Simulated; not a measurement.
# I4Ge2, a composed functional: a self-consistent calculation at fixed positions

Program: an electronic-structure code (development build), plane waves with its own PAW datasets. The cell is a crystal's, with a point defect. It was generated, and needn't be a real material.

## Input

Lengths are in Å, energies in eV and positions fractional. Keys for the starting density, mixing and convergence are left out.

```yaml
crystal:
  lattice:
    - [6.289187, 3.614686, 0.001438]
    - [-2.083039, 3.591552, -0.007368]
    - [0.007239, -0.009809, 6.868524]
  atoms:
    - { symbol: I, position: [0.066359, 0.069124, 0.052477] }
    - { symbol: Ge, position: [0.530695, 0.468312, 0.989814] }
    - { symbol: Ge, position: [0.175822, 0.419566, 0.245408] }
    - { symbol: I, position: [0.679691, 0.045871, 0.188382] }
    - { symbol: I, position: [0.333237, 0.997346, 0.786427] }
    - { symbol: I, position: [0.812334, 0.514813, 0.748358] }
kpoints:
  mp_grid: { grid: [3, 4, 3], shift: [0.0, 0.0, 0.0] }
magnetization:
  spin_polarized: false
scf:
  occupations: { method: fermi_dirac }
  lower_state_search: "off"
hamiltonian:
  pseudopotentials: { kind: paw }
  xc:
    exchange: { pbe: { weight: 1.0, kappa: 0.918, mu: 0.1171 } }
    correlation: pbesol
basis:
  ecutwfc: 420
```

## Result

- Free energy: -38204.3484 eV per cell, -6367.3914 eV per atom (its zero depends on the PAW datasets)
- Energy extrapolated to zero smearing: -38204.3235 eV per cell
- Valence electrons: 96
- k-points at the start of the run: 19
- Spin: not polarised

Electrons near each atom are the smooth valence density's integral over a sphere (radii in Å: I 1.40, Ge 1.40). The spheres may overlap, only waves up to 11 Å⁻¹ are summed, and the values aren't ionic charges.

| Atom | Electrons |
|---|---|
| I 1 | 15.44 |
| Ge 2 | 12.87 |
| Ge 3 | 13.15 |
| I 4 | 15.19 |
| I 5 | 15.18 |
| I 6 | 15.11 |

Long-wave Fourier components of the smooth valence density, as its integral over the cell times exp(-iG·r), in electrons:

| h k l | d, Å | Re | Im |
|---|---|---|---|
| 1 0 0 | 7.254 | -1.28 | -0.45 |
| 0 0 1 | 6.869 | 36.2 | -0.91 |
| 1 0 1 | 4.988 | -5.77 | -7.54 |
| 1 0 -1 | 4.987 | -1.23 | 4.67 |
| 0 1 0 | 4.152 | 2.72 | -15.1 |
| 2 0 0 | 3.627 | -10.3 | -11.7 |
| 1 -1 0 | 3.610 | 4.53 | -5.50 |
| 1 1 0 | 3.597 | -3.43 | -11.6 |
| 0 1 -1 | 3.559 | 17.0 | -2.73 |
| 0 1 1 | 3.548 | -4.65 | -13.2 |
| 0 0 2 | 3.434 | -20.6 | -9.29 |
| 2 0 1 | 3.208 | -22.5 | -14.8 |
| 2 0 -1 | 3.207 | 46.6 | -10.0 |
| 1 -1 1 | 3.200 | 52.1 | -7.36 |

This state isn't known to be the ground state.
